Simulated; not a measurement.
# BaCu, a composed functional: a self-consistent calculation at fixed positions

Program: an electronic-structure code (development build), plane waves with its own PAW datasets. The system is an isolated atom, molecule or cluster in a periodic box.

## Input

Lengths are in Å, energies in eV and positions fractional. Keys for the starting density, mixing and convergence are left out.

```yaml
crystal:
  lattice:
    - [8.847384, 0.0, 0.0]
    - [0.0, 11.983785, 0.0]
    - [0.0, 0.0, 13.453593]
  atoms:
    - { symbol: Ba, position: [0.774279, 0.490894, 0.849512] }
    - { symbol: Cu, position: [0.83814, 0.655269, 0.66982] }
kpoints:
  mp_grid: { grid: [1, 1, 1], shift: [0.0, 0.0, 0.0] }
magnetization:
  spin_polarized: false
scf:
  occupations: { method: fermi_dirac }
  lower_state_search: "off"
hamiltonian:
  pseudopotentials: { kind: paw }
  xc: { exchange: { b88: 0.61, rpw86: 0.39 }, correlation: pbe }
basis:
  ecutwfc: 420
```

## Result

- Free energy: -12624.2007 eV per cell, -6312.1004 eV per atom (its zero depends on the PAW datasets)
- Energy extrapolated to zero smearing: -12624.1310 eV per cell
- Valence electrons: 29
- k-points at the start of the run: 1
- Spin: not polarised

Electrons near each atom are the smooth valence density's integral over a sphere (radii in Å: Ba 1.40, Cu 1.40). The spheres may overlap, only waves up to 11 Å⁻¹ are summed, and the values aren't ionic charges.

| Atom | Electrons |
|---|---|
| Ba 1 | 7.26 |
| Cu 2 | 18.09 |

Long-wave Fourier components of the smooth valence density, as its integral over the cell times exp(-iG·r), in electrons:

| h k l | d, Å | Re | Im |
|---|---|---|---|
| 0 0 1 | 13.454 | -3.85 | 23.9 |
| 0 1 0 | 11.984 | -19.5 | 15.1 |
| 0 1 1 | 8.948 | -12.9 | -23.6 |
| 0 1 -1 | 8.948 | 13.3 | 8.18 |
| 1 0 0 | 8.847 | 11.0 | 23.9 |
| 1 0 1 | 7.392 | -23.7 | 6.34 |
| 1 0 -1 | 7.392 | 15.9 | -12.4 |
| 1 1 0 | 7.118 | -18.9 | -8.36 |
| 1 -1 0 | 7.118 | 5.85 | -24.0 |
| 0 0 2 | 6.727 | -12.1 | -8.16 |
| 1 1 1 | 6.292 | 14.7 | -20.0 |
| 1 1 -1 | 6.292 | 1.72 | 12.5 |
| 1 -1 1 | 6.292 | 15.7 | 8.98 |
| 1 -1 -1 | 6.292 | -24.4 | -1.45 |

This state isn't known to be the ground state.
